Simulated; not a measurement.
# Mn2Al2F10, r2SCAN: a self-consistent calculation at fixed positions

Program: an electronic-structure code (development build), plane waves with its own PAW datasets. The cell is strained, with displaced atoms. It was generated, and needn't be a real material.

## Input

Lengths are in Å, energies in eV and positions fractional. Keys for the starting density, mixing and convergence are left out.

```yaml
crystal:
  lattice:
    - [3.672986, -0.017862, -0.016403]
    - [1.861051, -4.994526, 0.008849]
    - [0.043651, 0.033004, -9.702051]
  atoms:
    - { symbol: Mn, position: [0.496187, 0.991622, 0.001587] }
    - { symbol: Mn, position: [0.505693, 0.992054, 0.497161] }
    - { symbol: Al, position: [0.200206, 0.588459, 0.746803] }
    - { symbol: Al, position: [0.770842, 0.418301, 0.251446] }
    - { symbol: F, position: [0.327799, 0.347706, 0.879917] }
    - { symbol: F, position: [0.683522, 0.673264, 0.39049] }
    - { symbol: F, position: [0.679186, 0.667723, 0.118689] }
    - { symbol: F, position: [0.319959, 0.335193, 0.61716] }
    - { symbol: F, position: [0.078542, 0.839823, 0.888441] }
    - { symbol: F, position: [0.927859, 0.149882, 0.378218] }
    - { symbol: F, position: [0.942105, 0.131609, 0.124785] }
    - { symbol: F, position: [0.069007, 0.859068, 0.616347] }
    - { symbol: F, position: [0.715985, 0.621225, 0.747638] }
    - { symbol: F, position: [0.332342, 0.373006, 0.252356] }
kpoints:
  mp_grid: { grid: [5, 4, 2], shift: [0.0, 0.0, 0.5] }
magnetization:
  spin_polarized: false
scf:
  occupations: { method: fermi_dirac }
  lower_state_search: "off"
hamiltonian:
  pseudopotentials: { kind: paw }
  xc: r2scan
basis:
  ecutwfc: 500
```

## Result

- Free energy: -16995.9639 eV per cell, -1213.9974 eV per atom (its zero depends on the PAW datasets)
- Energy extrapolated to zero smearing: -16995.7341 eV per cell
- Valence electrons: 106
- k-points at the start of the run: 20
- Spin: not polarised

Electrons near each atom are the smooth valence density's integral over a sphere (radii in Å: Mn 1.40, Al 1.40, F 0.96). The spheres may overlap, only waves up to 11 Å⁻¹ are summed, and the values aren't ionic charges.

| Atom | Electrons |
|---|---|
| Mn 1 | 13.91 |
| Mn 2 | 14.09 |
| Al 3 | 4.51 |
| Al 4 | 4.23 |
| F 5 | 6.79 |
| F 6 | 6.80 |
| F 7 | 6.79 |
| F 8 | 6.79 |
| F 9 | 6.76 |
| F 10 | 6.77 |
| F 11 | 6.75 |
| F 12 | 6.76 |
| F 13 | 6.84 |
| F 14 | 6.84 |

Long-wave Fourier components of the smooth valence density, as the integral over the cell of the density times exp(-iG·r), in electrons:

| h k l | d, Å | Re | Im |
|---|---|---|---|
| 0 0 1 | 9.702 | -0.56 | -0.66 |
| 0 1 0 | 4.985 | 16.1 | 2.11 |
| 0 0 2 | 4.851 | 14.4 | 0.03 |
| 0 1 -1 | 4.447 | 8.79 | 2.80 |
| 0 1 1 | 4.422 | -9.15 | -1.12 |
| 0 1 -2 | 3.489 | 31.2 | 4.14 |
| 0 1 2 | 3.465 | 31.2 | 1.91 |
| 1 1 0 | 3.457 | -18.5 | 0.45 |
| 1 0 0 | 3.435 | -14.8 | 0.36 |
| 1 1 1 | 3.263 | -9.51 | -1.21 |
| 1 1 -1 | 3.251 | 11.3 | 1.10 |
| 1 0 1 | 3.249 | 10.6 | -0.29 |
| 0 0 3 | 3.234 | -0.34 | -0.18 |
| 1 0 -1 | 3.227 | -10.7 | -2.49 |

This state isn't known to be the ground state. Spin polarisation was switched off, and a magnetic state may lie much lower.
